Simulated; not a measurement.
# Cu6H2, r2SCAN: a self-consistent calculation at fixed positions

Program: an electronic-structure code (development build), plane waves with its own PAW datasets. The cell is a known structure type with other elements put in, at an estimated volume. It was generated, and needn't be a real material.

## Input

Lengths are in Å, energies in eV and positions fractional. Keys for the starting density, mixing and convergence are left out.

```yaml
crystal:
  lattice:
    - [5.064832, 0.0, 0.0]
    - [-2.532416, 4.386277, 0.0]
    - [0.0, 0.0, 4.045599]
  atoms:
    - { symbol: Cu, position: [0.833, 0.666, 0.25] }
    - { symbol: Cu, position: [0.167, 0.833, 0.75] }
    - { symbol: Cu, position: [0.334, 0.167, 0.25] }
    - { symbol: Cu, position: [0.167, 0.334, 0.75] }
    - { symbol: Cu, position: [0.833, 0.167, 0.25] }
    - { symbol: Cu, position: [0.666, 0.833, 0.75] }
    - { symbol: H, position: [0.3333, 0.6667, 0.25] }
    - { symbol: H, position: [0.6666, 0.3333, 0.75] }
kpoints:
  mp_grid: { grid: [4, 4, 5], shift: [0.0, 0.0, 0.5] }
magnetization:
  spin_polarized: false
scf:
  occupations: { method: methfessel_paxton, width: 0.0509 }
  lower_state_search: "off"
hamiltonian:
  pseudopotentials: { kind: paw }
  xc: r2scan
basis:
  ecutwfc: 500
```

## Result

- Free energy: -39814.4905 eV per cell, -4976.8113 eV per atom (its zero depends on the PAW datasets)
- Energy extrapolated to zero smearing: -39814.4905 eV per cell
- Valence electrons: 116
- k-points at the start of the run: 21
- Spin: not polarised

Electrons near each atom are the smooth valence density's integral over a sphere (radii in Å: Cu 1.40, H 0.66). The spheres may overlap, only waves up to 11 Å⁻¹ are summed, and the values aren't ionic charges.

| Atom | Electrons |
|---|---|
| Cu 1 | 18.67 |
| Cu 2 | 18.67 |
| Cu 3 | 18.67 |
| Cu 4 | 18.67 |
| Cu 5 | 18.67 |
| Cu 6 | 18.67 |
| H 7 | 0.44 |
| H 8 | 0.44 |

Long-wave Fourier components of the smooth valence density, as its integral over the cell times exp(-iG·r), in electrons:

| h k l | d, Å | Re | Im |
|---|---|---|---|
| 0 1 0 | 4.386 | 15.6 | 0.00 |
| 1 0 0 | 4.386 | 15.6 | 0.00 |
| 1 -1 0 | 4.386 | 15.6 | 0.00 |
| 0 1 1 | 2.974 | -24.2 | 0.00 |
| 0 1 -1 | 2.974 | 24.2 | 0.00 |
| 1 0 1 | 2.974 | 24.2 | 0.00 |
| 1 0 -1 | 2.974 | -24.2 | 0.00 |
| 1 -1 1 | 2.974 | -24.2 | 0.00 |
| 1 -1 -1 | 2.974 | 24.2 | 0.00 |
| 1 1 0 | 2.532 | -25.6 | 0.00 |
| 1 -2 0 | 2.532 | -25.6 | 0.00 |
| 2 -1 0 | 2.532 | -25.6 | 0.00 |
| 0 2 0 | 2.193 | -37.0 | 0.00 |
| 2 0 0 | 2.193 | -37.0 | 0.00 |

This state isn't known to be the ground state.
